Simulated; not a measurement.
# CuO2Ca2Br2B, r2SCAN: a self-consistent calculation at fixed positions

Program: an electronic-structure code (development build), plane waves with its own PAW datasets. The cell is a crystal's, with a point defect. It was generated, and needn't be a real material.

## Input

Lengths are in Å, energies in eV and positions fractional. Keys for the starting density, mixing and convergence are left out.

```yaml
crystal:
  lattice:
    - [0.052986, 3.90526, -0.022237]
    - [3.864742, 0.052986, 0.077008]
    - [1.787321, 2.028659, -8.802475]
  atoms:
    - { symbol: Cu, position: [0.989437, 0.012192, 0.999778] }
    - { symbol: O, position: [0.493266, 0.007647, 0.999428] }
    - { symbol: O, position: [0.019316, 0.514682, 0.002523] }
    - { symbol: Ca, position: [0.420954, 0.413703, 0.174914] }
    - { symbol: Ca, position: [0.577827, 0.604197, 0.816148] }
    - { symbol: Br, position: [0.176395, 0.153725, 0.660914] }
    - { symbol: Br, position: [0.820377, 0.809935, 0.345166] }
    - { symbol: B, position: [0.651273, 0.336542, 0.519632] }
kpoints:
  mp_grid: { grid: [5, 5, 2], shift: [0.5, 0.0, 0.5] }
magnetization:
  spin_polarized: false
scf:
  occupations: { method: fermi_dirac }
  lower_state_search: "off"
hamiltonian:
  pseudopotentials: { kind: paw }
  xc: r2scan
total_charge: 1
basis:
  ecutwfc: 500
```

## Result

- Free energy: -17166.1269 eV per cell, -2145.7659 eV per atom (its zero depends on the PAW datasets)
- Energy extrapolated to zero smearing: -17166.0962 eV per cell
- Valence electrons: 67
- k-points at the start of the run: 25
- Spin: not polarised

Electrons near each atom are the smooth valence density's integral over a sphere (radii in Å: Cu 1.40, O 0.95, Ca 1.40, Br 1.40, B 1.15). The spheres may overlap, only waves up to 11 Å⁻¹ are summed, and the values aren't ionic charges.

| Atom | Electrons |
|---|---|
| Cu 1 | 19.12 |
| O 2 | 5.68 |
| O 3 | 5.68 |
| Ca 4 | 8.42 |
| Ca 5 | 8.41 |
| Br 6 | 6.19 |
| Br 7 | 6.10 |
| B 8 | 2.34 |

Long-wave Fourier components of the smooth valence density, as its integral over the cell times exp(-iG·r), in electrons:

| h k l | d, Å | Re | Im |
|---|---|---|---|
| 0 0 1 | 8.824 | 28.3 | 0.62 |
| 0 0 2 | 4.412 | 16.5 | -0.95 |
| 1 0 1 | 3.822 | 9.88 | -1.84 |
| 0 1 0 | 3.804 | 7.72 | -1.41 |
| 1 0 0 | 3.802 | 6.59 | 1.67 |
| 0 1 1 | 3.741 | 9.16 | 1.15 |
| 0 1 -1 | 3.288 | 10.7 | -0.79 |
| 1 0 2 | 3.271 | 10.2 | 1.73 |
| 1 0 -1 | 3.235 | 9.81 | -0.97 |
| 0 1 2 | 3.171 | 8.56 | -2.12 |
| 0 0 3 | 2.941 | 16.8 | -0.86 |
| 1 1 1 | 2.784 | 19.7 | 1.23 |
| 1 -1 0 | 2.708 | 19.4 | 0.95 |
| 1 1 0 | 2.670 | 8.53 | 0.23 |

This state isn't known to be the ground state.
